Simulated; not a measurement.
# RhMn3N, PBE: a self-consistent calculation at fixed positions

Program: an electronic-structure code (development build), plane waves with its own PAW datasets. The cell is strained, with displaced atoms. It was generated, and needn't be a real material.

## Input

Lengths are in Å, energies in eV and positions fractional. Keys for the starting density, mixing and convergence are left out.

```yaml
crystal:
  lattice:
    - [3.944866, -0.076674, 0.027135]
    - [-0.076674, 3.995097, -0.064067]
    - [0.027135, -0.064067, 3.911935]
  symmetry: { detect: false, time_reversal: true }
  atoms:
    - { symbol: Rh, position: [0.035932, 0.042427, 0.009674], spin: 1.0 }
    - { symbol: Mn, position: [0.992092, 0.534854, 0.50858], spin: 4.5 }
    - { symbol: Mn, position: [0.500732, 0.972887, 0.531804], spin: 4.5 }
    - { symbol: Mn, position: [0.520373, 0.484081, 0.995991], spin: 4.5 }
    - { symbol: "N", position: [0.534563, 0.462293, 0.504178] }
kpoints:
  mp_grid: { grid: [5, 5, 5], shift: [0.0, 0.0, 0.5] }
magnetization:
  spin_polarized: true
  magnetic_field: -10.4
scf:
  occupations: { method: fermi_dirac, width: 0.087 }
  lower_state_search: standard
hamiltonian:
  pseudopotentials: { kind: paw }
  xc: pbe
basis:
  ecutwfc: 420
```

## Result

- Free energy: -18484.2288 eV per cell, -3696.8458 eV per atom (its zero depends on the PAW datasets)
- Energy extrapolated to zero smearing: -18484.1809 eV per cell
- Valence electrons: 67
- k-points at the start of the run: 63
- Spin: collinear
- Total spin moment of the cell: about -3.0 μB

Electrons near each atom are the smooth valence density's integral over a sphere (radii in Å: Rh 1.40, Mn 1.40, N 1.02). The spheres may overlap, only waves up to 11 Å⁻¹ are summed, and the values aren't ionic charges. The spin moments are the program's own, from other spheres that don't overlap.

| Atom | Electrons | Spin moment, μB |
|---|---|---|
| Rh 1 | 16.22 | -0.19 |
| Mn 2 | 14.90 | 2.49 |
| Mn 3 | 14.77 | -2.61 |
| Mn 4 | 14.90 | -2.47 |
| N 5 | 5.16 | 0.02 |

Long-wave Fourier components of the smooth valence density, as its integral over the cell times exp(-iG·r), in electrons:

| h k l | d, Å | Re | Im |
|---|---|---|---|
| 0 1 0 | 3.991 | -3.10 | -0.92 |
| 1 0 0 | 3.942 | -3.11 | 0.13 |
| 0 0 1 | 3.910 | -2.68 | 2.64 |
| 1 -1 0 | 2.860 | 3.33 | -4.25 |
| 0 1 -1 | 2.839 | 3.59 | -7.29 |
| 1 0 1 | 2.794 | 2.62 | -4.58 |
| 1 0 -1 | 2.759 | 3.00 | 0.14 |
| 1 1 0 | 2.753 | 2.29 | -4.89 |
| 0 1 1 | 2.749 | 2.30 | -6.11 |
| 1 -1 1 | 2.345 | 30.9 | -1.98 |
| 1 -1 -1 | 2.274 | 30.2 | 2.65 |
| 1 1 -1 | 2.265 | 29.2 | -1.82 |
| 1 1 1 | 2.237 | 28.9 | -6.19 |
| 0 2 0 | 1.996 | 28.7 | -1.59 |

This state isn't known to be the ground state.
